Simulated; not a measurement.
# BeNi, r2SCAN +U: a self-consistent calculation at fixed positions

Program: an electronic-structure code (development build), plane waves with its own PAW datasets. The cell is a known structure type with other elements put in, then strained and with its atoms displaced. It was generated, and needn't be a real material.

## Input

Lengths are in Å, energies in eV and positions fractional. Keys for the starting density, mixing and convergence are left out.

```yaml
crystal:
  lattice:
    - [2.638808, 0.003965, 0.013976]
    - [0.003965, 2.607553, -0.039536]
    - [0.013976, -0.039536, 2.621548]
  atoms:
    - { symbol: Be, position: [0.021638, 0.030955, 0.957251] }
    - { symbol: Ni, position: [0.456495, 0.541788, 0.470043] }
kpoints:
  mp_grid: { grid: [7, 7, 7], shift: [0.5, 0.5, 0.0] }
magnetization:
  spin_polarized: false
scf:
  occupations: { method: fermi_dirac }
  lower_state_search: "off"
hamiltonian:
  pseudopotentials: { kind: paw }
  xc: r2scan
  hubbard:
    projectors: all-electron-ortho-atomic
    sites: [{ species: Ni, l: d, u_eff: 2.23 }]
basis:
  ecutwfc: 500
```

## Result

- Free energy: -5938.5242 eV per cell, -2969.2621 eV per atom (its zero depends on the PAW datasets)
- Energy extrapolated to zero smearing: -5938.5124 eV per cell
- Valence electrons: 20
- k-points at the start of the run: 172
- Spin: not polarised

Electrons near each atom are the smooth valence density's integral over a sphere (radii in Å: Be 1.31, Ni 1.38). The spheres may overlap, only waves up to 11 Å⁻¹ are summed, and the values aren't ionic charges.

| Atom | Electrons |
|---|---|
| Be 1 | 2.46 |
| Ni 2 | 18.19 |

Eigenvalues of the Hubbard occupation matrices (for one spin):

- Ni 2 3d: 0.86 0.87 0.94 0.94 0.94

Long-wave Fourier components of the smooth valence density, as its integral over the cell times exp(-iG·r), in electrons:

| h k l | d, Å | Re | Im |
|---|---|---|---|
| 1 0 0 | 2.639 | -11.9 | -3.54 |
| 0 0 1 | 2.620 | -12.1 | -2.27 |
| 0 1 0 | 2.607 | -11.9 | 3.22 |
| 0 1 -1 | 1.877 | 8.92 | -4.32 |
| 1 0 1 | 1.869 | 8.84 | 4.39 |
| 1 1 0 | 1.857 | 9.79 | 0.10 |
| 1 -1 0 | 1.851 | 8.39 | 4.98 |
| 1 0 -1 | 1.849 | 9.72 | 0.83 |
| 0 1 1 | 1.821 | 9.58 | -0.71 |
| 1 -1 1 | 1.533 | -6.10 | -5.36 |
| 1 1 -1 | 1.526 | -7.94 | 1.45 |
| 1 1 1 | 1.505 | -7.80 | -1.55 |
| 1 -1 -1 | 1.492 | -7.40 | -2.64 |
| 2 0 0 | 1.319 | 5.55 | 3.42 |

This state isn't known to be the ground state.
